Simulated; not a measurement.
# CdRb2Se2O6, a composed functional: a self-consistent calculation at fixed positions

Program: an electronic-structure code (development build), plane waves with its own PAW datasets. The cell is a slab in vacuum. It was generated, and needn't be a real material.

## Input

Lengths are in Å, energies in eV and positions fractional. Keys for the starting density, mixing and convergence are left out.

```yaml
crystal:
  lattice:
    - [7.441303, 0.0, 0.0]
    - [2.266445, -5.309011, 0.0]
    - [0.0, 0.0, 12.755865]
  atoms:
    - { symbol: Cd, position: [0.912044, 0.811791, 0.18144] }
    - { symbol: Rb, position: [0.34599, 0.049819, 0.124084] }
    - { symbol: Rb, position: [0.467409, 0.509917, 0.265256] }
    - { symbol: Se, position: [0.83184, 0.35034, 0.043249] }
    - { symbol: Se, position: [0.005487, 0.220922, 0.348983] }
    - { symbol: O, position: [0.702092, 0.190066, 0.089741] }
    - { symbol: O, position: [0.737374, 0.611036, 0.094147] }
    - { symbol: O, position: [0.614139, 0.983782, 0.289614] }
    - { symbol: O, position: [0.098094, 0.408023, 0.297411] }
    - { symbol: O, position: [0.1804, 0.672058, 0.088807] }
    - { symbol: O, position: [0.077844, 0.973228, 0.29896] }
kpoints:
  mp_grid: { grid: [3, 4, 1], shift: [0.5, 0.0, 0.0] }
magnetization:
  spin_polarized: false
scf:
  occupations: { method: fermi_dirac, width: 0.0266 }
  lower_state_search: "off"
hamiltonian:
  pseudopotentials: { kind: paw }
  xc: { exchange: r2scan, correlation: pbe }
basis:
  ecutwfc: 500
```

## Result

- Free energy: -29179.5411 eV per cell, -2652.6856 eV per atom (its zero depends on the PAW datasets)
- Energy extrapolated to zero smearing: -29179.5291 eV per cell
- Valence electrons: 106
- k-points at the start of the run: 7
- Spin: not polarised

Electrons near each atom are the smooth valence density's integral over a sphere (radii in Å: Cd 1.40, Rb 1.40, Se 1.40, O 0.95). The spheres may overlap, only waves up to 11 Å⁻¹ are summed, and the values aren't ionic charges.

| Atom | Electrons |
|---|---|
| Cd 1 | 18.57 |
| Rb 2 | 7.49 |
| Rb 3 | 7.48 |
| Se 4 | 16.79 |
| Se 5 | 17.39 |
| O 6 | 5.72 |
| O 7 | 5.96 |
| O 8 | 5.41 |
| O 9 | 5.78 |
| O 10 | 5.46 |
| O 11 | 6.10 |

Long-wave Fourier components of the smooth valence density, as its integral over the cell times exp(-iG·r), in electrons:

| h k l | d, Å | Re | Im |
|---|---|---|---|
| 0 0 1 | 12.756 | 29.3 | -75.7 |
| 1 0 0 | 6.844 | 31.0 | 17.7 |
| 0 0 2 | 6.378 | -18.4 | -19.8 |
| 1 0 1 | 6.031 | 8.26 | -4.83 |
| 1 0 -1 | 6.031 | -5.94 | 39.5 |
| 1 1 0 | 5.329 | 5.67 | -6.43 |
| 0 1 0 | 5.309 | 2.28 | -8.05 |
| 1 1 1 | 4.917 | 6.79 | 2.01 |
| 1 1 -1 | 4.917 | 1.08 | 3.59 |
| 0 1 1 | 4.901 | -6.92 | -1.44 |
| 0 1 -1 | 4.901 | -7.20 | 12.8 |
| 1 0 2 | 4.666 | 9.03 | 12.6 |
| 1 0 -2 | 4.666 | -19.8 | 5.19 |
| 0 0 3 | 4.252 | 12.8 | -12.5 |

This state isn't known to be the ground state.
